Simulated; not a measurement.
# Sc4Co4S8, PBE: a self-consistent calculation at fixed positions

Program: an electronic-structure code (development build), plane waves with its own PAW datasets. The cell is a known structure type with other elements put in, at an estimated volume. It was generated, and needn't be a real material.

## Input

Lengths are in Å, energies in eV and positions fractional. Keys for the starting density, mixing and convergence are left out.

```yaml
crystal:
  lattice:
    - [4.2329165, 8.27237644, 0.0]
    - [4.2329165, -8.27237644, 0.0]
    - [-0.03174896, 0.0, 4.23001945]
  atoms:
    - { symbol: Sc, position: [0.4738, 0.2762, 0.75] }
    - { symbol: Sc, position: [0.9738, 0.7762, 0.75] }
    - { symbol: Sc, position: [0.0262, 0.2238, 0.25] }
    - { symbol: Sc, position: [0.5262, 0.7238, 0.25] }
    - { symbol: Co, position: [0.1719, 0.5781, 0.75] }
    - { symbol: Co, position: [0.6719, 0.0781, 0.75] }
    - { symbol: Co, position: [0.3281, 0.9219, 0.25] }
    - { symbol: Co, position: [0.8281, 0.4219, 0.25] }
    - { symbol: S, position: [0.2995, 0.4505, 0.75] }
    - { symbol: S, position: [0.7995, 0.9505, 0.75] }
    - { symbol: S, position: [0.2005, 0.0495, 0.25] }
    - { symbol: S, position: [0.7005, 0.5495, 0.25] }
    - { symbol: S, position: [0.125, 0.625, 0.25] }
    - { symbol: S, position: [0.625, 0.125, 0.25] }
    - { symbol: S, position: [0.375, 0.875, 0.75] }
    - { symbol: S, position: [0.875, 0.375, 0.75] }
kpoints:
  mp_grid: { grid: [3, 3, 4], shift: [0.5, 0.5, 0.5] }
magnetization:
  spin_polarized: false
scf:
  occupations: { method: fermi_dirac }
hamiltonian:
  pseudopotentials: { kind: paw }
  xc: pbe
basis:
  ecutwfc: 420
```

## Result

- Free energy: -36276.1798 eV per cell, -2267.2612 eV per atom (its zero depends on the PAW datasets)
- Energy extrapolated to zero smearing: -36276.0196 eV per cell
- Valence electrons: 160
- k-points at the start of the run: 12
- Spin: not polarised

Electrons near each atom are the smooth valence density's integral over a sphere (radii in Å: Sc 1.40, Co 1.39, S 1.32). The spheres may overlap, only waves up to 11 Å⁻¹ are summed, and the values aren't ionic charges.

| Atom | Electrons |
|---|---|
| Sc 1 | 9.15 |
| Sc 2 | 9.15 |
| Sc 3 | 9.15 |
| Sc 4 | 9.15 |
| Co 5 | 17.34 |
| Co 6 | 17.34 |
| Co 7 | 17.34 |
| Co 8 | 17.34 |
| S 9 | 5.42 |
| S 10 | 5.42 |
| S 11 | 5.42 |
| S 12 | 5.42 |
| S 13 | 5.60 |
| S 14 | 5.60 |
| S 15 | 5.60 |
| S 16 | 5.60 |

Long-wave Fourier components of the smooth valence density, as its integral over the cell times exp(-iG·r), in electrons:

| h k l | d, Å | Re | Im |
|---|---|---|---|
| 1 -1 0 | 8.272 | -50.1 | 0.00 |
| 2 -2 0 | 4.136 | 8.11 | 0.00 |
| 0 2 0 | 3.768 | 14.9 | 0.00 |
| 2 0 0 | 3.768 | -14.9 | 0.00 |
| 1 -1 1 | 3.766 | -14.9 | 0.00 |
| 1 -1 -1 | 3.766 | 14.9 | 0.00 |
| 1 1 -1 | 3.003 | 75.5 | 0.00 |
| 1 1 1 | 2.981 | -75.1 | 0.00 |
| 1 -3 0 | 2.958 | -51.6 | 0.00 |
| 3 -1 0 | 2.958 | 51.6 | 0.00 |
| 2 -2 1 | 2.957 | 51.6 | 0.00 |
| 2 -2 -1 | 2.957 | -51.6 | 0.00 |
| 0 2 -1 | 2.823 | -18.2 | 0.00 |
| 2 0 -1 | 2.823 | -18.2 | 0.00 |

This state isn't known to be the ground state.
